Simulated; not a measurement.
# TlCs2F6Bi, a composed functional: a self-consistent calculation at fixed positions

Program: an electronic-structure code (development build), plane waves with its own PAW datasets. The cell is strained, with displaced atoms. It was generated, and needn't be a real material.

## Input

Lengths are in Å, energies in eV and positions fractional. Keys for the starting density, mixing and convergence are left out.

```yaml
crystal:
  lattice:
    - [0.014711, 4.86489, 4.883846]
    - [4.868467, 0.007245, 4.891313]
    - [4.861299, 4.865189, 0.014413]
  atoms:
    - { symbol: Tl, position: [0.506021, 0.498193, 0.496385] }
    - { symbol: Cs, position: [0.255856, 0.247638, 0.251695] }
    - { symbol: Cs, position: [0.753975, 0.750085, 0.74916] }
    - { symbol: F, position: [0.765773, 0.224339, 0.237421] }
    - { symbol: F, position: [0.229026, 0.766944, 0.231008] }
    - { symbol: F, position: [0.239926, 0.776031, 0.760664] }
    - { symbol: F, position: [0.765551, 0.226448, 0.773538] }
    - { symbol: F, position: [0.237028, 0.22827, 0.770461] }
    - { symbol: F, position: [0.776194, 0.77223, 0.231107] }
    - { symbol: Bi, position: [0.006101, 0.999318, 0.997834] }
kpoints:
  mp_grid: { grid: [3, 3, 3], shift: [0.5, 0.5, 0.5] }
magnetization:
  spin_polarized: false
scf:
  occupations: { method: fermi_dirac }
  lower_state_search: "off"
hamiltonian:
  pseudopotentials: { kind: paw }
  xc: { exchange: rpw86, correlation: vwn5 }
basis:
  ecutwfc: 420
```

## Result

- Free energy: -40741.2983 eV per cell, -4074.1298 eV per atom (its zero depends on the PAW datasets)
- Energy extrapolated to zero smearing: -40741.2983 eV per cell
- Valence electrons: 88
- k-points at the start of the run: 14
- Spin: not polarised

Electrons near each atom are the smooth valence density's integral over a sphere (radii in Å: Tl 1.40, Cs 1.40, F 0.96, Bi 1.40). The spheres may overlap, only waves up to 11 Å⁻¹ are summed, and the values aren't ionic charges.

| Atom | Electrons |
|---|---|
| Tl 1 | 11.17 |
| Cs 2 | 6.66 |
| Cs 3 | 6.66 |
| F 4 | 6.70 |
| F 5 | 6.70 |
| F 6 | 6.70 |
| F 7 | 6.70 |
| F 8 | 6.70 |
| F 9 | 6.70 |
| Bi 10 | 12.65 |

Long-wave Fourier components of the smooth valence density, as its integral over the cell times exp(-iG·r), in electrons:

| h k l | d, Å | Re | Im |
|---|---|---|---|
| 1 1 1 | 5.633 | 6.87 | -0.27 |
| 0 1 0 | 5.622 | 7.09 | -0.04 |
| 0 0 1 | 5.611 | 5.59 | -0.10 |
| 1 0 0 | 5.611 | 5.46 | -0.10 |
| 1 1 0 | 4.880 | 23.2 | 0.41 |
| 1 0 1 | 4.861 | 23.1 | -0.83 |
| 0 1 1 | 4.857 | 23.1 | 0.41 |
| 1 2 1 | 3.451 | 13.6 | 1.01 |
| 2 1 1 | 3.447 | 13.3 | -1.10 |
| 0 1 -1 | 3.442 | 13.3 | -0.65 |
| 1 1 2 | 3.439 | 13.2 | -0.78 |
| 1 0 -1 | 3.435 | 13.0 | -0.08 |
| 1 -1 0 | 3.433 | 13.1 | -1.28 |
| 2 2 1 | 2.946 | 0.35 | 0.17 |

This state isn't known to be the ground state.
